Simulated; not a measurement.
# Sr2N4H8, PBE: a self-consistent calculation at fixed positions

Program: an electronic-structure code (development build), plane waves with its own PAW datasets. The cell is strained, with displaced atoms. It was generated, and needn't be a real material.

## Input

Lengths are in Å, energies in eV and positions fractional. Keys for the starting density, mixing and convergence are left out.

```yaml
crystal:
  lattice:
    - [0.076154, 5.643798, -0.061847]
    - [5.533744, 0.076154, 0.017758]
    - [2.787178, 2.921869, -5.602521]
  atoms:
    - { symbol: Sr, position: [0.015469, 0.008473, 0.987716] }
    - { symbol: Sr, position: [0.745652, 0.253624, 0.49643] }
    - { symbol: "N", position: [0.231111, 0.229447, 0.543356] }
    - { symbol: "N", position: [0.999459, 0.493007, 0.011876] }
    - { symbol: "N", position: [0.510757, 0.005493, 0.98699] }
    - { symbol: "N", position: [0.763965, 0.759262, 0.476283] }
    - { symbol: H, position: [0.864046, 0.703445, 0.604869] }
    - { symbol: H, position: [0.444461, 0.772871, 0.101059] }
    - { symbol: H, position: [0.548103, 0.695468, 0.600699] }
    - { symbol: H, position: [0.467949, 0.105451, 0.095459] }
    - { symbol: H, position: [0.880288, 0.539743, 0.904425] }
    - { symbol: H, position: [0.294152, 0.133216, 0.422198] }
    - { symbol: H, position: [0.204737, 0.552642, 0.895591] }
    - { symbol: H, position: [0.294737, 0.457637, 0.405457] }
kpoints:
  mp_grid: { grid: [4, 4, 3], shift: [0.5, 0.0, 0.0] }
magnetization:
  spin_polarized: false
scf:
  occupations: { method: fermi_dirac }
  lower_state_search: "off"
hamiltonian:
  pseudopotentials: { kind: paw }
  xc: pbe
basis:
  ecutwfc: 420
```

## Result

- Free energy: -8757.8563 eV per cell, -625.5612 eV per atom (its zero depends on the PAW datasets)
- Energy extrapolated to zero smearing: -8757.8563 eV per cell
- Valence electrons: 48
- k-points at the start of the run: 24
- Spin: not polarised

Electrons near each atom are the smooth valence density's integral over a sphere (radii in Å: Sr 1.40, N 1.02, H 0.66). The spheres may overlap, only waves up to 11 Å⁻¹ are summed, and the values aren't ionic charges.

| Atom | Electrons |
|---|---|
| Sr 1 | 8.05 |
| Sr 2 | 8.01 |
| N 3 | 5.01 |
| N 4 | 5.07 |
| N 5 | 5.04 |
| N 6 | 4.98 |
| H 7 | 0.73 |
| H 8 | 0.75 |
| H 9 | 0.84 |
| H 10 | 0.92 |
| H 11 | 0.76 |
| H 12 | 0.84 |
| H 13 | 0.92 |
| H 14 | 0.74 |

Long-wave Fourier components of the smooth valence density, as its integral over the cell times exp(-iG·r), in electrons:

| h k l | d, Å | Re | Im |
|---|---|---|---|
| 0 0 1 | 5.579 | 0.15 | 1.18 |
| 1 0 1 | 5.080 | 7.26 | -6.33 |
| 1 0 0 | 4.990 | 6.65 | 5.59 |
| 0 1 0 | 4.970 | 6.47 | -6.47 |
| 0 1 1 | 4.943 | 6.92 | 6.38 |
| 1 1 1 | 4.005 | 0.08 | -0.66 |
| 1 -1 0 | 3.897 | -0.04 | -0.38 |
| 1 1 2 | 3.270 | -6.79 | 0.89 |
| 1 1 0 | 3.237 | -6.77 | -0.93 |
| 1 -1 1 | 3.225 | -6.70 | 1.53 |
| 1 -1 -1 | 3.165 | -6.87 | -0.49 |
| 1 0 2 | 3.137 | 3.31 | 5.51 |
| 0 1 -1 | 3.097 | 3.82 | 4.23 |
| 0 1 2 | 3.077 | 3.76 | -4.50 |

This state isn't known to be the ground state.
